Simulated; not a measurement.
# H2Cr, PBE0: a self-consistent calculation at fixed positions

Program: an electronic-structure code (development build), plane waves with its own PAW datasets. The cell is strained, with displaced atoms. It was generated, and needn't be a real material.

## Input

Lengths are in Å, energies in eV and positions fractional. Keys for the starting density, mixing and convergence are left out.

```yaml
crystal:
  lattice:
    - [0.040902, 1.942246, 1.990009]
    - [1.946112, 0.031337, 1.999574]
    - [1.93608, 1.941778, 0.041369]
  atoms:
    - { symbol: H, position: [0.278948, 0.169867, 0.31632] }
    - { symbol: H, position: [0.753508, 0.712887, 0.74191] }
    - { symbol: Cr, position: [0.972987, 0.988169, 0.062147], spin: 3.0 }
kpoints:
  mp_grid: { grid: [8, 8, 8], shift: [0, 0, 0] }
magnetization:
  spin_polarized: true
scf:
  occupations: { method: gaussian, width: 0.1171 }
hamiltonian:
  pseudopotentials: { kind: paw }
  xc: pbe0
basis:
  ecutwfc: 420
```

## Result

- Free energy: -3407.1999 eV per cell, -1135.7333 eV per atom (its zero depends on the PAW datasets)
- Energy extrapolated to zero smearing: -3407.1998 eV per cell
- Valence electrons: 16
- k-points at the start of the run: 260
- Spin: collinear
- Total spin moment of the cell: about -0.7 μB

Electrons near each atom are the smooth valence density's integral over a sphere (radii in Å: H 0.66, Cr 1.40). The spheres may overlap, only waves up to 11 Å⁻¹ are summed, and the values aren't ionic charges. The spin moments are the program's own, from other spheres that don't overlap.

| Atom | Electrons | Spin moment, μB |
|---|---|---|
| H 1 | 0.87 | 0.00 |
| H 2 | 0.89 | 0.00 |
| Cr 3 | 14.69 | -0.51 |

Long-wave Fourier components of the smooth valence density, as the integral over the cell of the density times exp(-iG·r), in electrons:

| h k l | d, Å | Re | Im |
|---|---|---|---|
| 1 1 1 | 2.284 | 7.67 | -1.10 |
| 0 1 0 | 2.235 | 7.50 | 0.59 |
| 0 0 1 | 2.220 | 6.53 | -2.75 |
| 1 0 0 | 2.220 | 7.14 | 1.26 |
| 1 1 0 | 1.973 | 5.45 | 1.34 |
| 1 0 1 | 1.926 | 5.38 | -1.15 |
| 0 1 1 | 1.920 | 5.14 | -2.14 |
| 1 2 1 | 1.394 | 4.36 | -0.06 |
| 2 1 1 | 1.389 | 4.37 | 0.08 |
| 1 1 2 | 1.371 | 3.69 | -1.97 |
| 0 1 -1 | 1.367 | 3.73 | 1.91 |
| 1 0 -1 | 1.359 | 3.60 | 1.98 |
| 1 -1 0 | 1.349 | 4.05 | 0.13 |
| 2 2 1 | 1.200 | 2.78 | 0.27 |

A later search on this cell and these settings reached a state 12 meV per atom lower, so the state above isn't the ground state.
